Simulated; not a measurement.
# CH4, HSE06: a self-consistent calculation at fixed positions

Program: an electronic-structure code (development build), plane waves with its own PAW datasets. The system is an isolated atom, molecule or cluster in a periodic box.

## Input

Lengths are in Å, energies in eV and positions fractional. Keys for the starting density, mixing and convergence are left out.

```yaml
crystal:
  lattice:
    - [12.507586, 0.0, 0.0]
    - [0.0, 12.66389, 0.0]
    - [0.0, 0.0, 12.466384]
  atoms:
    - { symbol: C, position: [0.52646003, 0.49977208, 0.522938545] }
    - { symbol: H, position: [0.562062575, 0.432532205, 0.548433068] }
    - { symbol: H, position: [0.534924782, 0.506910409, 0.439384829] }
    - { symbol: H, position: [0.554735879, 0.567467795, 0.560615171] }
    - { symbol: H, position: [0.437937425, 0.494183017, 0.536241438] }
kpoints:
  mp_grid: { grid: [1, 1, 1], shift: [0, 0, 0] }
magnetization:
  spin_polarized: false
scf:
  occupations: { method: fermi_dirac }
hamiltonian:
  pseudopotentials: { kind: paw }
  xc: hse06
basis:
  ecutwfc: 420
```

## Result

- Free energy: -315.6929 eV per cell, -63.1386 eV per atom (its zero depends on the PAW datasets)
- Valence electrons: 8
- k-points at the start of the run: 1
- Spin: not polarised

Electrons near each atom are the smooth valence density's integral over a sphere (radii in Å: C 1.06, H 0.66). The spheres may overlap, only waves up to 11 Å⁻¹ are summed, and the values aren't ionic charges.

| Atom | Electrons |
|---|---|
| C 1 | 4.76 |
| H 2 | 0.98 |
| H 3 | 0.93 |
| H 4 | 0.94 |
| H 5 | 0.84 |

Long-wave Fourier components of the smooth valence density, as its integral over the cell times exp(-iG·r), in electrons:

| h k l | d, Å | Re | Im |
|---|---|---|---|
| 0 1 0 | 12.664 | -7.62 | 0.00 |
| 1 0 0 | 12.508 | -7.51 | 1.18 |
| 0 0 1 | 12.466 | -7.53 | 1.07 |
| 1 1 0 | 8.899 | 7.15 | -1.10 |
| 1 -1 0 | 8.899 | 7.16 | -1.09 |
| 0 1 1 | 8.884 | 7.18 | -0.98 |
| 0 1 -1 | 8.884 | 7.19 | 1.00 |
| 1 0 1 | 8.830 | 6.92 | -2.09 |
| 1 0 -1 | 8.830 | 7.23 | -0.11 |
| 1 1 1 | 7.243 | -6.61 | 1.93 |
| 1 1 -1 | 7.243 | -6.88 | 0.11 |
| 1 -1 1 | 7.243 | -6.62 | 1.94 |
| 1 -1 -1 | 7.243 | -6.88 | 0.10 |
| 0 2 0 | 6.332 | 6.60 | 0.00 |

This state isn't known to be the ground state.
